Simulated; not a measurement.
# N7Be4Te, PBE: a self-consistent calculation at fixed positions

Program: an electronic-structure code (development build), plane waves with its own PAW datasets. The cell is a known structure type with other elements put in, then strained and with its atoms displaced. It was generated, and needn't be a real material.

## Input

Lengths are in Å, energies in eV and positions fractional. Keys for the starting density, mixing and convergence are left out.

```yaml
crystal:
  lattice:
    - [0.039104, 3.930445, 3.923607]
    - [3.978101, 0.038051, 3.924659]
    - [3.92952, 3.882917, 0.086632]
  atoms:
    - { symbol: "N", position: [0.757496, 0.743667, 0.74948] }
    - { symbol: "N", position: [0.744436, 0.255282, 0.252915] }
    - { symbol: "N", position: [0.746412, 0.24689, 0.751531] }
    - { symbol: "N", position: [0.254556, 0.744375, 0.752264] }
    - { symbol: "N", position: [0.268917, 0.733022, 0.248119] }
    - { symbol: "N", position: [0.743804, 0.744174, 0.261063] }
    - { symbol: "N", position: [0.239948, 0.264085, 0.744656] }
    - { symbol: Be, position: [0.625657, 0.622421, 0.624558] }
    - { symbol: Be, position: [0.12669, 0.637053, 0.617192] }
    - { symbol: Be, position: [0.626409, 0.61751, 0.111755] }
    - { symbol: Be, position: [0.619478, 0.112233, 0.642594] }
    - { symbol: Te, position: [0.988298, 0.000206, 0.005652] }
kpoints:
  mp_grid: { grid: [4, 4, 4], shift: [0.5, 0.5, 0.0] }
magnetization:
  spin_polarized: false
scf:
  occupations: { method: fermi_dirac }
  lower_state_search: "off"
hamiltonian:
  pseudopotentials: { kind: paw }
  xc: pbe
basis:
  ecutwfc: 420
```

## Result

- Free energy: -10031.4736 eV per cell, -835.9561 eV per atom (its zero depends on the PAW datasets)
- Energy extrapolated to zero smearing: -10031.3657 eV per cell
- Valence electrons: 59
- k-points at the start of the run: 32
- Spin: not polarised

Electrons near each atom are the smooth valence density's integral over a sphere (radii in Å: N 1.02, Be 1.31, Te 1.40). The spheres may overlap, only waves up to 11 Å⁻¹ are summed, and the values aren't ionic charges.

| Atom | Electrons |
|---|---|
| N 1 | 5.01 |
| N 2 | 4.86 |
| N 3 | 4.90 |
| N 4 | 4.83 |
| N 5 | 4.86 |
| N 6 | 4.88 |
| N 7 | 4.82 |
| Be 8 | 4.04 |
| Be 9 | 4.08 |
| Be 10 | 4.24 |
| Be 11 | 3.78 |
| Te 12 | 15.20 |

Long-wave Fourier components of the smooth valence density, as its integral over the cell times exp(-iG·r), in electrons:

| h k l | d, Å | Re | Im |
|---|---|---|---|
| 1 1 1 | 4.567 | 10.3 | -5.54 |
| 0 1 0 | 4.507 | 9.06 | 5.95 |
| 1 0 0 | 4.507 | 9.75 | 6.80 |
| 0 0 1 | 4.433 | 10.0 | 5.54 |
| 0 1 1 | 3.933 | 14.9 | -0.31 |
| 1 0 1 | 3.887 | 14.7 | 1.14 |
| 1 1 0 | 3.879 | 14.9 | 0.75 |
| 1 2 1 | 2.794 | 5.58 | 1.11 |
| 2 1 1 | 2.777 | 5.48 | 0.66 |
| 1 -1 0 | 2.769 | 5.51 | 1.49 |
| 1 1 2 | 2.761 | 5.48 | -0.16 |
| 1 0 -1 | 2.732 | 5.37 | 0.03 |
| 0 1 -1 | 2.716 | 5.45 | 0.04 |
| 1 2 2 | 2.384 | 8.25 | 2.39 |

This state isn't known to be the ground state.
